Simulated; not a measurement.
# Cu2Te2, r2SCAN +U: a self-consistent calculation at fixed positions

Program: an electronic-structure code (development build), plane waves with its own PAW datasets. The cell is a known structure type with other elements put in, at an estimated volume. It was generated, and needn't be a real material.

## Input

Lengths are in Å, energies in eV and positions fractional. Keys for the starting density, mixing and convergence are left out.

```yaml
crystal:
  lattice:
    - [5.78767395, 2.89383698, 2.89383698]
    - [2.89383698, 5.78767395, 2.89383698]
    - [2.89383698, 2.89383698, 5.78767395]
  atoms:
    - { symbol: Cu, position: [0.0, 0.0, 0.0], spin: 1.0 }
    - { symbol: Cu, position: [0.5, 0.5, 0.5], spin: 1.0 }
    - { symbol: Te, position: [0.25, 0.25, 0.25] }
    - { symbol: Te, position: [0.75, 0.75, 0.75] }
kpoints:
  mp_grid: { grid: [5, 5, 5], shift: [0.5, 0.5, 0.5] }
magnetization:
  spin_polarized: true
scf:
  occupations: { method: fermi_dirac, width: 0.0212 }
hamiltonian:
  pseudopotentials: { kind: paw }
  xc: r2scan
  hubbard:
    projectors: all-electron-ortho-atomic
    sites: [{ species: Cu, l: d, u_eff: 5.91 }]
basis:
  ecutwfc: 500
```

## Result

- Free energy: -27250.4880 eV per cell, -6812.6220 eV per atom (its zero depends on the PAW datasets)
- Energy extrapolated to zero smearing: -27250.4848 eV per cell
- Valence electrons: 70
- k-points at the start of the run: 19
- Spin: collinear, with every site's spin moment under 0.01 μB

Electrons near each atom are the smooth valence density's integral over a sphere (radii in Å: Cu 1.40, Te 1.40). The spheres may overlap, only waves up to 11 Å⁻¹ are summed, and the values aren't ionic charges.

| Atom | Electrons |
|---|---|
| Cu 1 | 18.19 |
| Cu 2 | 18.19 |
| Te 3 | 13.91 |
| Te 4 | 13.91 |

Long-wave Fourier components of the smooth valence density, as the integral over the cell of the density times exp(-iG·r), in electrons:

| h k l | d, Å | Re | Im |
|---|---|---|---|
| 2 2 2 | 3.341 | 10.1 | 0.00 |
| 1 1 0 | 3.341 | 10.1 | 0.00 |
| 0 1 1 | 3.341 | 10.1 | 0.00 |
| 1 0 1 | 3.341 | 10.1 | 0.00 |
| 1 1 2 | 2.894 | 46.8 | 0.00 |
| 1 2 1 | 2.894 | 46.8 | 0.00 |
| 2 1 1 | 2.894 | 46.8 | 0.00 |
| 2 3 3 | 2.046 | 35.7 | 0.00 |
| 3 2 3 | 2.046 | 35.7 | 0.00 |
| 3 3 2 | 2.046 | 35.7 | 0.00 |
| 0 1 -1 | 2.046 | 35.7 | 0.00 |
| 1 0 -1 | 2.046 | 35.7 | 0.00 |
| 1 -1 0 | 2.046 | 35.7 | 0.00 |
| 3 4 3 | 1.745 | 10.6 | 0.00 |

This state isn't known to be the ground state.
